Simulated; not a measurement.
# ZnBr4K, PBE: a self-consistent calculation at fixed positions

Program: an electronic-structure code (development build), plane waves with its own PAW datasets. The system is an isolated atom, molecule or cluster in a periodic box.

## Input

Lengths are in Å, energies in eV and positions fractional. Keys for the starting density, mixing and convergence are left out.

```yaml
crystal:
  lattice:
    - [14.269999, 0.0, 0.0]
    - [0.0, 12.225046, 0.0]
    - [0.0, 0.0, 13.09775]
  atoms:
    - { symbol: Zn, position: [0.530064737, 0.478654453, 0.573874804], spin: 0.1667 }
    - { symbol: Br, position: [0.41164932, 0.354472298, 0.618788002], spin: 0.1667 }
    - { symbol: Br, position: [0.532743343, 0.505830316, 0.396333917], spin: 0.1667 }
    - { symbol: Br, position: [0.519775313, 0.645527702, 0.652347788], spin: 0.1667 }
    - { symbol: Br, position: [0.676329974, 0.402043164, 0.595325777], spin: 0.1667 }
    - { symbol: K, position: [0.323670026, 0.418447829, 0.347652212], spin: 0.1667 }
kpoints:
  mp_grid: { grid: [1, 1, 1], shift: [0.0, 0.0, 0.0] }
magnetization:
  spin_polarized: true
scf:
  occupations: { method: gaussian, width: 0.0245 }
hamiltonian:
  pseudopotentials: { kind: paw }
  xc: pbe
basis:
  ecutwfc: 420
```

## Result

- Free energy: -15993.3362 eV per cell, -2665.5560 eV per atom (its zero depends on the PAW datasets)
- Energy extrapolated to zero smearing: -15993.3275 eV per cell
- Valence electrons: 49
- k-points at the start of the run: 1
- Spin: collinear
- Total spin moment of the cell: about 1.0 μB

Electrons near each atom are the smooth valence density's integral over a sphere (radii in Å: Zn 1.40, Br 1.40, K 1.40). The spheres may overlap, only waves up to 11 Å⁻¹ are summed, and the values aren't ionic charges. The spin moments are the program's own, from other spheres that don't overlap.

| Atom | Electrons | Spin moment, μB |
|---|---|---|
| Zn 1 | 11.63 | 0.02 |
| Br 2 | 6.06 | 0.08 |
| Br 3 | 6.08 | 0.09 |
| Br 4 | 6.03 | 0.17 |
| Br 5 | 6.00 | 0.21 |
| K 6 | 7.77 | 0.00 |

Long-wave Fourier components of the smooth valence density, as its integral over the cell times exp(-iG·r), in electrons:

| h k l | d, Å | Re | Im |
|---|---|---|---|
| 1 0 0 | 14.270 | -37.7 | -0.30 |
| 0 0 1 | 13.098 | -35.1 | 8.55 |
| 0 1 0 | 12.225 | -39.1 | -9.17 |
| 1 0 1 | 9.649 | 20.1 | -10.5 |
| 1 0 -1 | 9.649 | 34.8 | 7.29 |
| 1 1 0 | 9.284 | 27.0 | 3.52 |
| 1 -1 0 | 9.284 | 33.4 | -4.41 |
| 0 1 1 | 8.937 | 27.7 | 2.93 |
| 0 1 -1 | 8.937 | 29.5 | 11.7 |
| 1 1 1 | 7.574 | -13.9 | 5.71 |
| 1 1 -1 | 7.574 | -28.5 | -9.32 |
| 1 -1 1 | 7.574 | -18.3 | 8.42 |
| 1 -1 -1 | 7.574 | -29.7 | 2.82 |
| 2 0 0 | 7.135 | 16.4 | -1.19 |

This state isn't known to be the ground state.
